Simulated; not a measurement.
# CrNaS2, HSE06: a self-consistent calculation at fixed positions

Program: an electronic-structure code (development build), plane waves with its own PAW datasets. The cell matches entry 1527169 of the Crystallography Open Database, at 0.971 times its volume per atom.

## Input

Lengths are in Å, energies in eV and positions fractional. Keys for the starting density, mixing and convergence are left out.

```yaml
crystal:
  lattice:
    - [0.0, -1.810381, 2.994275]
    - [0.899713, -3.381376, 0.0]
    - [6.803932, 0.0, 0.0]
  atoms:
    - { symbol: Cr, position: [0.0, 0.0, 0.0], spin: 3.0 }
    - { symbol: Na, position: [0.5, 0.0, 0.5] }
    - { symbol: S, position: [0.264, 0.472, 0.792] }
    - { symbol: S, position: [0.736, 0.528, 0.208] }
kpoints:
  mp_grid: { grid: [6, 6, 3], shift: [0, 0, 0] }
magnetization:
  spin_polarized: true
scf:
  occupations: { method: fermi_dirac }
hamiltonian:
  pseudopotentials: { kind: paw }
  xc: hse06
basis:
  ecutwfc: 420
```

## Result

- Free energy: -6673.1266 eV per cell, -1668.2816 eV per atom (its zero depends on the PAW datasets)
- Energy extrapolated to zero smearing: -6673.1266 eV per cell
- Valence electrons: 35
- k-points at the start of the run: 34
- Spin: collinear
- Total spin moment of the cell: about 3.0 μB

Electrons near each atom are the smooth valence density's integral over a sphere (radii in Å: Cr 1.40, Na 1.40, S 1.32). The spheres may overlap, only waves up to 11 Å⁻¹ are summed, and the values aren't ionic charges. The spin moments are the program's own, from other spheres that don't overlap.

| Atom | Electrons | Spin moment, μB |
|---|---|---|
| Cr 1 | 13.29 | 2.87 |
| Na 2 | 8.37 | 0.00 |
| S 3 | 5.48 | -0.08 |
| S 4 | 5.48 | -0.08 |

Long-wave Fourier components of the smooth valence density, as its integral over the cell times exp(-iG·r), in electrons:

| h k l | d, Å | Re | Im |
|---|---|---|---|
| 0 0 1 | 6.497 | 7.04 | 0.00 |
| 0 0 2 | 3.249 | 11.4 | 0.00 |
| 0 1 1 | 2.994 | 2.17 | 0.00 |
| 1 0 0 | 2.994 | 2.17 | 0.00 |
| 1 1 0 | 2.994 | 2.17 | 0.00 |
| 1 0 -1 | 2.894 | 10.7 | 0.00 |
| 0 1 0 | 2.894 | 10.7 | 0.00 |
| 1 1 1 | 2.894 | 10.7 | 0.00 |
| 0 1 2 | 2.573 | 18.2 | 0.00 |
| 1 0 1 | 2.573 | 18.2 | 0.00 |
| 1 1 -1 | 2.573 | 18.2 | 0.00 |
| 1 0 -2 | 2.392 | 0.51 | 0.00 |
| 1 1 2 | 2.392 | 0.51 | 0.00 |
| 0 1 -1 | 2.392 | 0.51 | 0.00 |

This state isn't known to be the ground state. A hybrid can settle in a wrong state on a partly filled d or f shell, so these values are doubtful.
